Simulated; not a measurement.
# Fe2AlB2, a composed functional: a self-consistent calculation at fixed positions

Program: an electronic-structure code (development build), plane waves with its own PAW datasets. The cell is strained, with displaced atoms. It was generated, and needn't be a real material.

## Input

Lengths are in Å, energies in eV and positions fractional. Keys for the starting density, mixing and convergence are left out.

```yaml
crystal:
  lattice:
    - [3.000308, -0.001794, 0.04209]
    - [1.503531, -5.415984, -0.148763]
    - [-0.041148, -0.088193, -2.930062]
  atoms:
    - { symbol: Fe, position: [0.141391, 0.704698, 0.004675] }
    - { symbol: Fe, position: [0.841292, 0.301022, 0.984709] }
    - { symbol: Al, position: [0.502321, 0.988473, 0.499555] }
    - { symbol: B, position: [0.70973, 0.592784, 0.490618] }
    - { symbol: B, position: [0.290485, 0.419591, 0.495499] }
kpoints:
  mp_grid: { grid: [6, 4, 6], shift: [0.0, 0.0, 0.5] }
magnetization:
  spin_polarized: false
scf:
  occupations: { method: fermi_dirac }
  lower_state_search: "off"
hamiltonian:
  pseudopotentials: { kind: paw }
  xc:
    exchange: { pbe: { weight: 1.0, kappa: 1.231, mu: 0.2649 } }
    correlation: pbesol
basis:
  ecutwfc: 420
```

## Result

- Free energy: -9879.5156 eV per cell, -1975.9031 eV per atom (its zero depends on the PAW datasets)
- Energy extrapolated to zero smearing: -9879.4253 eV per cell
- Valence electrons: 41
- k-points at the start of the run: 72
- Spin: not polarised

Electrons near each atom are the smooth valence density's integral over a sphere (radii in Å: Fe 1.40, Al 1.40, B 1.15). The spheres may overlap, only waves up to 11 Å⁻¹ are summed, and the values aren't ionic charges.

| Atom | Electrons |
|---|---|
| Fe 1 | 16.45 |
| Fe 2 | 16.31 |
| Al 3 | 2.50 |
| B 4 | 3.44 |
| B 5 | 3.38 |

Long-wave Fourier components of the smooth valence density, as its integral over the cell times exp(-iG·r), in electrons:

| h k l | d, Å | Re | Im |
|---|---|---|---|
| 0 1 0 | 5.407 | -10.7 | 0.46 |
| 0 0 1 | 2.925 | 19.5 | 0.64 |
| 1 1 0 | 2.892 | 12.2 | 0.50 |
| 1 0 0 | 2.889 | 12.1 | 0.74 |
| 0 2 0 | 2.704 | -16.3 | 0.60 |
| 0 1 1 | 2.642 | -3.29 | -0.09 |
| 0 1 -1 | 2.509 | -5.77 | 0.21 |
| 1 2 0 | 2.309 | -16.8 | -0.45 |
| 1 -1 0 | 2.303 | -16.9 | -1.26 |
| 1 0 -1 | 2.102 | 11.5 | 0.21 |
| 1 1 -1 | 2.068 | 9.70 | 0.01 |
| 0 2 1 | 2.049 | -15.2 | 0.07 |
| 1 1 1 | 2.046 | 11.3 | 0.78 |
| 1 0 1 | 2.012 | 9.11 | 0.78 |

This state isn't known to be the ground state.
